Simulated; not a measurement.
# In2Pt2La, BLYP: a self-consistent calculation at fixed positions

Program: an electronic-structure code (development build), plane waves with its own PAW datasets. The cell is a known structure type with other elements put in, at an estimated volume. It was generated, and needn't be a real material.

## Input

Lengths are in Å, energies in eV and positions fractional. Keys for the starting density, mixing and convergence are left out.

```yaml
crystal:
  lattice:
    - [0.0, 4.564638, 0.0]
    - [4.564638, 0.0, 0.0]
    - [2.282319, 2.282319, -5.232229]
  atoms:
    - { symbol: In, position: [0.375, 0.375, 0.25] }
    - { symbol: In, position: [0.625, 0.625, 0.75] }
    - { symbol: Pt, position: [0.75, 0.25, 0.5] }
    - { symbol: Pt, position: [0.25, 0.75, 0.5] }
    - { symbol: La, position: [0.0, 0.0, 0.0] }
kpoints:
  mp_grid: { grid: [4, 4, 4], shift: [0.0, 0.0, 0.5] }
magnetization:
  spin_polarized: false
scf:
  occupations: { method: gaussian, width: 0.0154 }
  lower_state_search: "off"
hamiltonian:
  pseudopotentials: { kind: paw }
  xc: blyp
basis:
  ecutwfc: 420
```

## Result

- Free energy: -42597.4007 eV per cell, -8519.4801 eV per atom (its zero depends on the PAW datasets)
- Energy extrapolated to zero smearing: -42597.3997 eV per cell
- Valence electrons: 73
- k-points at the start of the run: 11
- Spin: not polarised

Electrons near each atom are the smooth valence density's integral over a sphere (radii in Å: In 1.40, Pt 1.40, La 1.40). The spheres may overlap, only waves up to 11 Å⁻¹ are summed, and the values aren't ionic charges.

| Atom | Electrons |
|---|---|
| In 1 | 11.87 |
| In 2 | 11.87 |
| Pt 3 | 17.08 |
| Pt 4 | 17.08 |
| La 5 | 8.15 |

Long-wave Fourier components of the smooth valence density, as the integral over the cell of the density times exp(-iG·r), in electrons:

| h k l | d, Å | Re | Im |
|---|---|---|---|
| 0 0 1 | 5.232 | -22.8 | 0.00 |
| 0 1 0 | 4.184 | -7.36 | 0.00 |
| 0 1 1 | 4.184 | -7.36 | 0.00 |
| 1 0 0 | 4.184 | -7.36 | 0.00 |
| 1 0 1 | 4.184 | -7.36 | 0.00 |
| 1 1 1 | 3.228 | -2.75 | 0.00 |
| 1 -1 0 | 3.228 | -2.75 | 0.00 |
| 0 1 2 | 2.772 | 13.3 | 0.00 |
| 0 1 -1 | 2.772 | 13.3 | 0.00 |
| 1 0 2 | 2.772 | 13.3 | 0.00 |
| 1 0 -1 | 2.772 | 13.3 | 0.00 |
| 1 1 0 | 2.747 | 23.3 | 0.00 |
| 1 1 2 | 2.747 | 23.3 | 0.00 |
| 1 -1 1 | 2.747 | 23.3 | 0.00 |

This state isn't known to be the ground state.
